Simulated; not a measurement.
# Ti2Pb2O6, r2SCAN +U: a self-consistent calculation at fixed positions

Program: an electronic-structure code (development build), plane waves with its own PAW datasets. The cell matches entry 1525905 of the Crystallography Open Database, at 1.036 times its volume per atom.

## Input

Lengths are in Å, energies in eV and positions fractional. Keys for the starting density, mixing and convergence are left out.

```yaml
crystal:
  lattice:
    - [3.94699232, 3.94699232, 0.0]
    - [0.0, 3.94699232, 4.20069458]
    - [3.94699232, 0.0, 4.20069458]
  atoms:
    - { symbol: Ti, position: [0.48315, 0.51685, 0.51685] }
    - { symbol: Ti, position: [0.98315, 0.01685, 0.01685] }
    - { symbol: Pb, position: [0.25, 0.25, 0.25] }
    - { symbol: Pb, position: [0.75, 0.75, 0.75] }
    - { symbol: O, position: [0.1956, 0.8044, 0.8044] }
    - { symbol: O, position: [0.6956, 0.3044, 0.3044] }
    - { symbol: O, position: [0.19385, 0.80615, 0.30615] }
    - { symbol: O, position: [0.69385, 0.30615, 0.80615] }
    - { symbol: O, position: [0.19385, 0.30615, 0.80615] }
    - { symbol: O, position: [0.69385, 0.80615, 0.30615] }
kpoints:
  mp_grid: { grid: [4, 4, 4], shift: [0.0, 0.0, 0.0] }
magnetization:
  spin_polarized: true
scf:
  occupations: { method: fermi_dirac, width: 0.0904 }
hamiltonian:
  pseudopotentials: { kind: paw }
  xc: r2scan
  hubbard:
    projectors: all-electron-ortho-atomic
    sites: [{ species: Ti, l: d, u_eff: 4.71 }]
basis:
  ecutwfc: 500
```

## Result

- Free energy: -32263.9124 eV per cell, -3226.3912 eV per atom (its zero depends on the PAW datasets)
- Energy extrapolated to zero smearing: -32263.9124 eV per cell
- Valence electrons: 88
- k-points at the start of the run: 13
- Spin: collinear, with every site's spin moment under 0.01 μB

Electrons near each atom are the smooth valence density's integral over a sphere (radii in Å: Ti 1.40, Pb 1.40, O 0.95). The spheres may overlap, only waves up to 11 Å⁻¹ are summed, and the values aren't ionic charges.

| Atom | Electrons |
|---|---|
| Ti 1 | 11.69 |
| Ti 2 | 11.69 |
| Pb 3 | 11.79 |
| Pb 4 | 11.79 |
| O 5 | 5.74 |
| O 6 | 5.74 |
| O 7 | 5.75 |
| O 8 | 5.75 |
| O 9 | 5.75 |
| O 10 | 5.75 |

Long-wave Fourier components of the smooth valence density, as its integral over the cell times exp(-iG·r), in electrons:

| h k l | d, Å | Re | Im |
|---|---|---|---|
| 0 1 1 | 4.201 | 5.54 | -10.6 |
| 1 0 1 | 3.947 | 8.50 | 0.00 |
| 1 1 0 | 3.947 | 8.50 | 0.00 |
| 1 0 -1 | 2.877 | 20.8 | -2.70 |
| 1 1 2 | 2.877 | 20.8 | 2.70 |
| 1 2 1 | 2.877 | 20.8 | 2.70 |
| 1 -1 0 | 2.877 | 20.8 | -2.70 |
| 0 1 -1 | 2.791 | 18.4 | 0.00 |
| 2 1 1 | 2.791 | 18.4 | 0.00 |
| 0 0 2 | 2.325 | -16.9 | 12.0 |
| 0 2 0 | 2.325 | -16.9 | 12.0 |
| 2 0 0 | 2.325 | -16.9 | -12.0 |
| 2 2 2 | 2.325 | -16.9 | 12.0 |
| 0 2 2 | 2.100 | 21.8 | -23.5 |

This state isn't known to be the ground state.
